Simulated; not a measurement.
# Pb2F2Cl2, PBE: a self-consistent calculation at fixed positions

Program: an electronic-structure code (development build), plane waves with its own PAW datasets. The cell is strained, with displaced atoms. It was generated, and needn't be a real material.

## Input

Lengths are in Å, energies in eV and positions fractional. Keys for the starting density, mixing and convergence are left out.

```yaml
crystal:
  lattice:
    - [4.094274, 0.025888, -0.016684]
    - [0.025888, 4.114858, -0.001678]
    - [-0.029362, -0.002954, 7.213743]
  atoms:
    - { symbol: Pb, position: [0.260039, 0.218382, 0.204838] }
    - { symbol: Pb, position: [0.784751, 0.759516, 0.790424] }
    - { symbol: F, position: [0.728702, 0.273254, 0.995875] }
    - { symbol: F, position: [0.243983, 0.727178, 0.994577] }
    - { symbol: Cl, position: [0.264592, 0.2319, 0.640191] }
    - { symbol: Cl, position: [0.784663, 0.753866, 0.356155] }
kpoints:
  mp_grid: { grid: [5, 5, 3], shift: [0.5, 0.5, 0.0] }
magnetization:
  spin_polarized: false
scf:
  occupations: { method: fermi_dirac }
  lower_state_search: "off"
hamiltonian:
  pseudopotentials: { kind: paw }
  xc: pbe
basis:
  ecutwfc: 420
```

## Result

- Free energy: -27593.5967 eV per cell, -4598.9328 eV per atom (its zero depends on the PAW datasets)
- Energy extrapolated to zero smearing: -27593.5967 eV per cell
- Valence electrons: 56
- k-points at the start of the run: 38
- Spin: not polarised

Electrons near each atom are the smooth valence density's integral over a sphere (radii in Å: Pb 1.40, F 0.96, Cl 1.28). The spheres may overlap, only waves up to 11 Å⁻¹ are summed, and the values aren't ionic charges.

| Atom | Electrons |
|---|---|
| Pb 1 | 11.74 |
| Pb 2 | 11.75 |
| F 3 | 6.68 |
| F 4 | 6.68 |
| Cl 5 | 6.21 |
| Cl 6 | 6.20 |

Long-wave Fourier components of the smooth valence density, as its integral over the cell times exp(-iG·r), in electrons:

| h k l | d, Å | Re | Im |
|---|---|---|---|
| 0 0 1 | 7.214 | 12.1 | 0.42 |
| 0 1 0 | 4.115 | 1.34 | 0.20 |
| 1 0 0 | 4.094 | 1.47 | -0.35 |
| 0 0 2 | 3.607 | -4.97 | 0.22 |
| 0 1 -1 | 3.575 | 8.29 | 0.74 |
| 1 0 -1 | 3.573 | 9.14 | -1.46 |
| 0 1 1 | 3.573 | -11.3 | -1.03 |
| 1 0 1 | 3.548 | -10.3 | 1.04 |
| 1 1 0 | 2.921 | -10.1 | 2.65 |
| 1 -1 0 | 2.884 | 9.99 | -5.20 |
| 1 0 -2 | 2.717 | 10.9 | -2.04 |
| 0 1 -2 | 2.713 | 9.61 | 0.41 |
| 1 1 -1 | 2.713 | 12.6 | 0.27 |
| 0 1 2 | 2.711 | -15.7 | -1.31 |

This state isn't known to be the ground state.
